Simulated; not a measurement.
# P, PBE: a self-consistent calculation at fixed positions

Program: an electronic-structure code (development build), plane waves with its own PAW datasets. The system is an isolated atom, molecule or cluster in a periodic box.

## Input

Lengths are in Å, energies in eV and positions fractional. Keys for the starting density, mixing and convergence are left out.

```yaml
crystal:
  lattice:
    - [5.538045, 0.0, 0.0]
    - [0.0, 6.105167, 0.0]
    - [0.0, 0.0, 7.090619]
  atoms:
    - { symbol: P, position: [0.439121, 0.692338, 0.332441] }
kpoints:
  mp_grid: { grid: [1, 1, 1], shift: [0.0, 0.0, 0.0] }
magnetization:
  spin_polarized: false
scf:
  occupations: { method: fermi_dirac }
  lower_state_search: "off"
hamiltonian:
  pseudopotentials: { kind: paw }
  xc: pbe
basis:
  ecutwfc: 420
```

## Result

- Free energy: -750.6006 eV per cell, -750.6006 eV per atom (its zero depends on the PAW datasets)
- Energy extrapolated to zero smearing: -750.3938 eV per cell
- Valence electrons: 5
- k-points at the start of the run: 1
- Spin: not polarised

Electrons near each atom are the smooth valence density's integral over a sphere (radii in Å: P 1.39). The spheres may overlap, only waves up to 11 Å⁻¹ are summed, and the values aren't ionic charges.

| Atom | Electrons |
|---|---|
| P 1 | 3.71 |

Long-wave Fourier components of the smooth valence density, as its integral over the cell times exp(-iG·r), in electrons:

| h k l | d, Å | Re | Im |
|---|---|---|---|
| 0 0 1 | 7.091 | -2.00 | -3.52 |
| 0 1 0 | 6.105 | -1.35 | 3.55 |
| 1 0 0 | 5.538 | -3.36 | -1.35 |
| 0 1 1 | 4.627 | 3.06 | -0.48 |
| 0 1 -1 | 4.627 | -1.97 | -2.39 |
| 1 0 1 | 4.365 | 0.40 | 2.93 |
| 1 0 -1 | 4.365 | 2.32 | -1.84 |
| 1 1 0 | 4.102 | 1.89 | -2.05 |
| 1 -1 0 | 4.102 | -0.06 | 2.78 |
| 1 1 1 | 3.551 | -2.22 | -0.51 |
| 1 1 -1 | 3.551 | 0.69 | 2.17 |
| 1 -1 1 | 3.551 | 2.00 | -1.09 |
| 1 -1 -1 | 3.551 | -1.96 | -1.17 |
| 0 0 2 | 3.545 | -1.12 | 1.89 |

This state isn't known to be the ground state.
